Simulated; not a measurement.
# P2Tl2O8, PBE: a self-consistent calculation at fixed positions

Program: an electronic-structure code (development build), plane waves with its own PAW datasets. The cell is a slab in vacuum. It was generated, and needn't be a real material.

## Input

Lengths are in Å, energies in eV and positions fractional. Keys for the starting density, mixing and convergence are left out.

```yaml
crystal:
  lattice:
    - [4.892248, 0.0, 0.0]
    - [1.25789, 11.580585, 0.0]
    - [0.0, 0.0, 13.218188]
  atoms:
    - { symbol: P, position: [0.749514, 0.85586, 0.091743] }
    - { symbol: P, position: [0.825651, 0.456847, 0.127813] }
    - { symbol: Tl, position: [0.773856, 0.141449, 0.108512] }
    - { symbol: Tl, position: [0.275551, 0.636118, 0.111265] }
    - { symbol: O, position: [0.727316, 0.966919, 0.161181] }
    - { symbol: O, position: [0.841981, 0.346217, 0.062086] }
    - { symbol: O, position: [0.131393, 0.47894, 0.154332] }
    - { symbol: O, position: [0.448391, 0.823044, 0.053119] }
    - { symbol: O, position: [0.417426, 0.21391, 0.176453] }
    - { symbol: O, position: [0.640531, 0.556626, 0.082048] }
    - { symbol: O, position: [0.107353, 0.102226, 0.041226] }
    - { symbol: O, position: [0.901726, 0.745398, 0.130815] }
kpoints:
  mp_grid: { grid: [4, 2, 1], shift: [0.5, 0.0, 0.0] }
magnetization:
  spin_polarized: false
scf:
  occupations: { method: fermi_dirac }
  lower_state_search: "off"
hamiltonian:
  pseudopotentials: { kind: paw }
  xc: pbe
basis:
  ecutwfc: 420
```

## Result

- Free energy: -28925.9981 eV per cell, -2410.4998 eV per atom (its zero depends on the PAW datasets)
- Energy extrapolated to zero smearing: -28925.8266 eV per cell
- Valence electrons: 84
- k-points at the start of the run: 4
- Spin: not polarised

Electrons near each atom are the smooth valence density's integral over a sphere (radii in Å: P 1.39, Tl 1.40, O 0.95). The spheres may overlap, only waves up to 11 Å⁻¹ are summed, and the values aren't ionic charges.

| Atom | Electrons |
|---|---|
| P 1 | 7.62 |
| P 2 | 8.00 |
| Tl 3 | 11.62 |
| Tl 4 | 11.43 |
| O 5 | 5.75 |
| O 6 | 5.73 |
| O 7 | 5.77 |
| O 8 | 5.63 |
| O 9 | 5.34 |
| O 10 | 5.92 |
| O 11 | 5.47 |
| O 12 | 5.87 |

Long-wave Fourier components of the smooth valence density, as its integral over the cell times exp(-iG·r), in electrons:

| h k l | d, Å | Re | Im |
|---|---|---|---|
| 0 0 1 | 13.218 | 61.5 | -49.9 |
| 0 1 0 | 11.581 | -2.13 | 1.35 |
| 0 1 1 | 8.710 | -0.94 | 4.59 |
| 0 1 -1 | 8.710 | -1.75 | -0.39 |
| 0 0 2 | 6.609 | 13.6 | -64.8 |
| 0 2 0 | 5.790 | -1.18 | -13.6 |
| 0 1 2 | 5.740 | 3.72 | 6.30 |
| 0 1 -2 | 5.740 | -1.98 | -1.89 |
| 0 2 1 | 5.304 | -10.3 | -10.2 |
| 0 2 -1 | 5.304 | 7.10 | -9.81 |
| 1 0 0 | 4.864 | 2.46 | 11.0 |
| 1 1 0 | 4.668 | 4.75 | 4.69 |
| 1 0 1 | 4.564 | 9.00 | 7.51 |
| 1 0 -1 | 4.564 | -4.34 | 9.68 |

This state isn't known to be the ground state.
